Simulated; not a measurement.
# NaOCNCa2H2I2, r2SCAN: a self-consistent calculation at fixed positions

Program: an electronic-structure code (development build), plane waves with its own PAW datasets. The cell is a stack of two films. It was generated, and needn't be a real material.

## Input

Lengths are in Å, energies in eV and positions fractional. Keys for the starting density, mixing and convergence are left out.

```yaml
crystal:
  lattice:
    - [3.792525, 0.003702, 0.013096]
    - [-0.883205, 3.600687, -0.00348]
    - [0.054107, -0.001843, 15.71738]
  atoms:
    - { symbol: Na, position: [0.729093, 0.368456, 0.103471] }
    - { symbol: O, position: [0.095103, 0.058893, 0.167579] }
    - { symbol: C, position: [0.033884, 0.064882, 0.231613] }
    - { symbol: "N", position: [0.418798, 0.742364, 0.031856] }
    - { symbol: Ca, position: [0.142221, 0.658897, 0.327208] }
    - { symbol: Ca, position: [0.6562, 0.197416, 0.807432] }
    - { symbol: H, position: [0.147145, 0.185387, 0.914952] }
    - { symbol: H, position: [0.64444, 0.674706, 0.907391] }
    - { symbol: I, position: [0.142898, 0.674632, 0.686875] }
    - { symbol: I, position: [0.616424, 0.162592, 0.450322] }
kpoints:
  mp_grid: { grid: [5, 5, 2], shift: [0.5, 0.0, 0.0] }
magnetization:
  spin_polarized: false
scf:
  occupations: { method: fermi_dirac, width: 0.0324 }
  lower_state_search: "off"
hamiltonian:
  pseudopotentials: { kind: paw }
  xc: r2scan
basis:
  ecutwfc: 500
```

## Result

- Free energy: -21419.5042 eV per cell, -2141.9504 eV per atom (its zero depends on the PAW datasets)
- Energy extrapolated to zero smearing: -21419.4883 eV per cell
- Valence electrons: 80
- k-points at the start of the run: 26
- Spin: not polarised

Electrons near each atom are the smooth valence density's integral over a sphere (radii in Å: Na 1.40, O 0.95, C 1.06, N 1.02, Ca 1.40, H 0.66, I 1.40). The spheres may overlap, only waves up to 11 Å⁻¹ are summed, and the values aren't ionic charges.

| Atom | Electrons |
|---|---|
| Na 1 | 8.34 |
| O 2 | 6.29 |
| C 3 | 5.55 |
| N 4 | 4.23 |
| Ca 5 | 8.56 |
| Ca 6 | 8.38 |
| H 7 | 0.51 |
| H 8 | 0.50 |
| I 9 | 15.19 |
| I 10 | 15.16 |

Long-wave Fourier components of the smooth valence density, as its integral over the cell times exp(-iG·r), in electrons:

| h k l | d, Å | Re | Im |
|---|---|---|---|
| 0 0 1 | 15.717 | -6.36 | -3.53 |
| 0 0 2 | 7.859 | -8.68 | -2.75 |
| 0 0 3 | 5.239 | 0.05 | -24.2 |
| 0 0 4 | 3.929 | -2.14 | 11.1 |
| 1 0 0 | 3.684 | 1.47 | 0.84 |
| 0 1 0 | 3.602 | 1.32 | -4.54 |
| 1 0 1 | 3.592 | 3.19 | 0.40 |
| 1 0 -1 | 3.582 | -1.88 | 4.85 |
| 0 1 -1 | 3.511 | 4.27 | 4.46 |
| 0 1 1 | 3.510 | -10.1 | -5.79 |
| 1 0 2 | 3.344 | -24.8 | 2.45 |
| 1 0 -2 | 3.327 | -12.3 | 23.3 |
| 0 1 -2 | 3.274 | -4.16 | -15.1 |
| 0 1 2 | 3.274 | 9.53 | -3.39 |

This state isn't known to be the ground state.
